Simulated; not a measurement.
# CaSnB2O6, r2SCAN50: a self-consistent calculation at fixed positions

Program: an electronic-structure code (development build), plane waves with its own PAW datasets. The cell is strained, with displaced atoms. It was generated, and needn't be a real material.

## Input

Lengths are in Å, energies in eV and positions fractional. Keys for the starting density, mixing and convergence are left out.

```yaml
crystal:
  lattice:
    - [2.482905, 4.308852, 0.000916]
    - [-2.486069, 4.310679, 0.002993]
    - [-2.487305, 1.439989, 5.489685]
  atoms:
    - { symbol: Ca, position: [0.003521, 0.989372, 0.996132] }
    - { symbol: Sn, position: [0.50696, 0.999651, 0.501006] }
    - { symbol: B, position: [0.220471, 0.544338, 0.712004] }
    - { symbol: B, position: [0.765321, 0.46978, 0.289375] }
    - { symbol: O, position: [0.510009, 0.237139, 0.723568] }
    - { symbol: O, position: [0.293272, 0.76512, 0.736897] }
    - { symbol: O, position: [0.935739, 0.553776, 0.72445] }
    - { symbol: O, position: [0.470305, 0.794745, 0.288471] }
    - { symbol: O, position: [0.731429, 0.227423, 0.29596] }
    - { symbol: O, position: [0.075284, 0.453594, 0.261618] }
kpoints:
  mp_grid: { grid: [3, 3, 2], shift: [0, 0, 0] }
magnetization:
  spin_polarized: false
scf:
  occupations: { method: fermi_dirac }
hamiltonian:
  pseudopotentials: { kind: paw }
  xc: r2scan50
basis:
  ecutwfc: 500
```

## Result

The hybrid ran on the mesh above. Its free energy and density were then corrected to a 4×5×4 mesh, by adding the change that an r2SCAN run showed between the two meshes.

- Free energy: -11589.1690 eV per cell, -1158.9169 eV per atom (its zero depends on the PAW datasets)
- Valence electrons: 66
- k-points at the start of the run: 10
- Spin: not polarised

Electrons near each atom are the smooth valence density's integral over a sphere (radii in Å: Ca 1.40, Sn 1.40, B 1.15, O 0.95). The spheres may overlap, only waves up to 11 Å⁻¹ are summed, and the values aren't ionic charges.

| Atom | Electrons |
|---|---|
| Ca 1 | 8.37 |
| Sn 2 | 12.47 |
| B 3 | 4.88 |
| B 4 | 4.65 |
| O 5 | 5.88 |
| O 6 | 5.95 |
| O 7 | 5.94 |
| O 8 | 5.85 |
| O 9 | 6.04 |
| O 10 | 5.85 |

Long-wave Fourier components of the smooth valence density, as the integral over the cell of the density times exp(-iG·r), in electrons:

| h k l | d, Å | Re | Im |
|---|---|---|---|
| 0 0 1 | 5.488 | -10.0 | 0.54 |
| 1 1 0 | 4.168 | -3.64 | 0.81 |
| 0 1 1 | 4.167 | -5.79 | 0.13 |
| 1 0 0 | 4.163 | -5.45 | -0.58 |
| 1 1 1 | 3.820 | 6.82 | 0.57 |
| 1 0 -1 | 3.814 | 10.1 | -0.95 |
| 0 1 0 | 3.814 | 6.37 | 0.65 |
| 0 1 2 | 2.977 | 21.8 | 1.50 |
| 1 1 -1 | 2.975 | 20.1 | -0.36 |
| 1 0 1 | 2.974 | 20.3 | -2.00 |
| 0 0 2 | 2.744 | -13.2 | 1.70 |
| 1 1 2 | 2.618 | 1.86 | 2.81 |
| 1 0 -2 | 2.615 | 1.80 | 2.46 |
| 0 1 -1 | 2.614 | 1.70 | 1.41 |

This state isn't known to be the ground state.
